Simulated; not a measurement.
# AuAgCd2, PBE: a self-consistent calculation at fixed positions

Program: an electronic-structure code (development build), plane waves with its own PAW datasets. The cell is a crystal's, with a point defect. It was generated, and needn't be a real material.

## Input

Lengths are in Å, energies in eV and positions fractional. Keys for the starting density, mixing and convergence are left out.

```yaml
crystal:
  lattice:
    - [3.413275, -0.01621, -3.413229]
    - [-0.008837, 3.368356, 0.007373]
    - [3.381783, -0.001464, 3.381738]
  atoms:
    - { symbol: Au, position: [0.060738, 0.044588, 0.993465] }
    - { symbol: Ag, position: [0.458543, 0.987519, 0.479095] }
    - { symbol: Cd, position: [0.026815, 0.382985, 0.459802] }
    - { symbol: Cd, position: [0.466386, 0.529259, 0.096571] }
kpoints:
  mp_grid: { grid: [4, 5, 4], shift: [0.5, 0.5, 0.0] }
magnetization:
  spin_polarized: false
scf:
  occupations: { method: fermi_dirac, width: 0.0435 }
  lower_state_search: "off"
hamiltonian:
  pseudopotentials: { kind: paw }
  xc: pbe
basis:
  ecutwfc: 420
```

## Result

- Free energy: -37247.0587 eV per cell, -9311.7647 eV per atom (its zero depends on the PAW datasets)
- Energy extrapolated to zero smearing: -37247.0522 eV per cell
- Valence electrons: 78
- k-points at the start of the run: 40
- Spin: not polarised

Electrons near each atom are the smooth valence density's integral over a sphere (radii in Å: Au 1.40, Ag 1.40, Cd 1.40). The spheres may overlap, only waves up to 11 Å⁻¹ are summed, and the values aren't ionic charges.

| Atom | Electrons |
|---|---|
| Au 1 | 17.95 |
| Ag 2 | 18.29 |
| Cd 3 | 18.96 |
| Cd 4 | 19.04 |

Long-wave Fourier components of the smooth valence density, as the integral over the cell of the density times exp(-iG·r), in electrons:

| h k l | d, Å | Re | Im |
|---|---|---|---|
| 1 0 0 | 4.827 | -0.86 | -16.3 |
| 0 0 1 | 4.782 | -2.76 | -15.2 |
| 1 0 1 | 3.397 | -2.99 | 5.31 |
| 1 0 -1 | 3.397 | 2.24 | -8.24 |
| 0 1 0 | 3.368 | 1.04 | -9.57 |
| 1 -1 0 | 2.771 | 3.03 | 11.6 |
| 0 1 -1 | 2.755 | -1.86 | -2.09 |
| 1 1 0 | 2.753 | -0.67 | -17.0 |
| 0 1 1 | 2.753 | -2.98 | 14.5 |
| 2 0 0 | 2.413 | 36.6 | -0.33 |
| 1 -1 1 | 2.398 | 38.9 | -6.52 |
| 1 -1 -1 | 2.397 | 29.9 | -1.59 |
| 0 0 2 | 2.391 | 32.7 | -1.62 |
| 1 1 -1 | 2.387 | 36.6 | 6.28 |

This state isn't known to be the ground state.
